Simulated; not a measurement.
# SrZrSn, a composed functional: a self-consistent calculation at fixed positions

Program: an electronic-structure code (development build), plane waves with its own PAW datasets. The cell is a known structure type with other elements put in, then strained and with its atoms displaced. It was generated, and needn't be a real material.

## Input

Lengths are in Å, energies in eV and positions fractional. Keys for the starting density, mixing and convergence are left out.

```yaml
crystal:
  lattice:
    - [-0.043176, 3.300999, 3.350423]
    - [3.33435, -0.036466, 3.343713]
    - [3.321873, 3.281811, -0.023988]
  atoms:
    - { symbol: Sr, position: [0.498514, 0.49736, 0.495963] }
    - { symbol: Zr, position: [0.255198, 0.238241, 0.251954] }
    - { symbol: Sn, position: [0.000369, 0.009898, 0.001124] }
kpoints:
  mp_grid: { grid: [5, 5, 5], shift: [0.0, 0.5, 0.5] }
magnetization:
  spin_polarized: false
scf:
  occupations: { method: fermi_dirac }
  lower_state_search: "off"
hamiltonian:
  pseudopotentials: { kind: paw }
  xc: { exchange: r2scan, correlation: pbesol }
basis:
  ecutwfc: 500
```

## Result

- Free energy: -13809.4989 eV per cell, -4603.1663 eV per atom (its zero depends on the PAW datasets)
- Energy extrapolated to zero smearing: -13809.4135 eV per cell
- Valence electrons: 36
- k-points at the start of the run: 63
- Spin: not polarised

Electrons near each atom are the smooth valence density's integral over a sphere (radii in Å: Sr 1.40, Zr 1.40, Sn 1.40). The spheres may overlap, only waves up to 11 Å⁻¹ are summed, and the values aren't ionic charges.

| Atom | Electrons |
|---|---|
| Sr 1 | 8.32 |
| Zr 2 | 10.36 |
| Sn 3 | 12.61 |

Long-wave Fourier components of the smooth valence density, as its integral over the cell times exp(-iG·r), in electrons:

| h k l | d, Å | Re | Im |
|---|---|---|---|
| 1 0 0 | 3.882 | 3.78 | -7.71 |
| 0 1 0 | 3.872 | 4.59 | -8.31 |
| 0 0 1 | 3.852 | 3.93 | -7.81 |
| 1 1 1 | 3.816 | 3.78 | 6.50 |
| 1 1 0 | 3.359 | 7.48 | -0.72 |
| 0 1 1 | 3.349 | 7.46 | -0.82 |
| 1 0 1 | 3.309 | 7.38 | 0.40 |
| 1 0 -1 | 2.383 | 14.1 | -0.11 |
| 1 -1 0 | 2.374 | 14.0 | -0.10 |
| 0 1 -1 | 2.364 | 13.9 | -0.01 |
| 1 2 1 | 2.361 | 13.8 | -0.21 |
| 2 1 1 | 2.351 | 13.8 | -0.30 |
| 1 1 2 | 2.334 | 13.6 | -0.19 |
| 1 -1 -1 | 2.031 | 3.09 | 3.69 |

This state isn't known to be the ground state.
